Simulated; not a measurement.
# In4Sr2As4, r2SCAN: a self-consistent calculation at fixed positions

Program: an electronic-structure code (development build), plane waves with its own PAW datasets. The cell matches entry 7707646 of the Crystallography Open Database, at 1.021 times its volume per atom.

## Input

Lengths are in Å, energies in eV and positions fractional. Keys for the starting density, mixing and convergence are left out.

```yaml
crystal:
  lattice:
    - [2.125812, 3.682011, 0.0]
    - [-2.125812, 3.682011, 0.0]
    - [0.0, 0.0, 18.236202]
  atoms:
    - { symbol: In, position: [0.33333, 0.33334, 0.1736] }
    - { symbol: In, position: [0.66667, 0.66666, 0.6736] }
    - { symbol: In, position: [0.33333, 0.33334, 0.3264] }
    - { symbol: In, position: [0.66667, 0.66666, 0.8264] }
    - { symbol: Sr, position: [0.0, 0.0, 0.0] }
    - { symbol: Sr, position: [0.0, 0.0, 0.5] }
    - { symbol: As, position: [0.33333, 0.33334, 0.60916] }
    - { symbol: As, position: [0.66667, 0.66666, 0.10916] }
    - { symbol: As, position: [0.33333, 0.33334, 0.89084] }
    - { symbol: As, position: [0.66667, 0.66666, 0.39084] }
kpoints:
  mp_grid: { grid: [5, 5, 1], shift: [0.0, 0.0, 0.5] }
magnetization:
  spin_polarized: false
scf:
  occupations: { method: cold, width: 0.0411 }
  lower_state_search: "off"
hamiltonian:
  pseudopotentials: { kind: paw }
  xc: r2scan
basis:
  ecutwfc: 500
```

## Result

- Free energy: -49023.8619 eV per cell, -4902.3862 eV per atom (its zero depends on the PAW datasets)
- Energy extrapolated to zero smearing: -49023.8619 eV per cell
- Valence electrons: 132
- k-points at the start of the run: 5
- Spin: not polarised

Electrons near each atom are the smooth valence density's integral over a sphere (radii in Å: In 1.40, Sr 1.40, As 1.40). The spheres may overlap, only waves up to 11 Å⁻¹ are summed, and the values aren't ionic charges.

| Atom | Electrons |
|---|---|
| In 1 | 11.45 |
| In 2 | 11.45 |
| In 3 | 11.45 |
| In 4 | 11.45 |
| Sr 5 | 8.03 |
| Sr 6 | 8.03 |
| As 7 | 14.18 |
| As 8 | 14.18 |
| As 9 | 14.18 |
| As 10 | 14.18 |

Long-wave Fourier components of the smooth valence density, as its integral over the cell times exp(-iG·r), in electrons:

| h k l | d, Å | Re | Im |
|---|---|---|---|
| 0 0 2 | 9.118 | 1.40 | 0.00 |
| 0 0 4 | 4.559 | -46.0 | 0.00 |
| 0 1 0 | 3.682 | -29.3 | 0.00 |
| 1 1 0 | 3.682 | -29.3 | 0.00 |
| 1 0 0 | 3.682 | -29.3 | 0.00 |
| 0 1 1 | 3.609 | -1.94 | 0.00 |
| 0 1 -1 | 3.609 | 1.94 | 0.00 |
| 1 1 1 | 3.609 | 1.94 | 0.00 |
| 1 1 -1 | 3.609 | -1.94 | 0.00 |
| 1 0 1 | 3.609 | -1.94 | 0.00 |
| 1 0 -1 | 3.609 | 1.94 | 0.00 |
| 0 1 2 | 3.414 | 15.9 | 0.00 |
| 0 1 -2 | 3.414 | 15.9 | 0.00 |
| 1 0 2 | 3.414 | 15.9 | 0.00 |

This state isn't known to be the ground state.
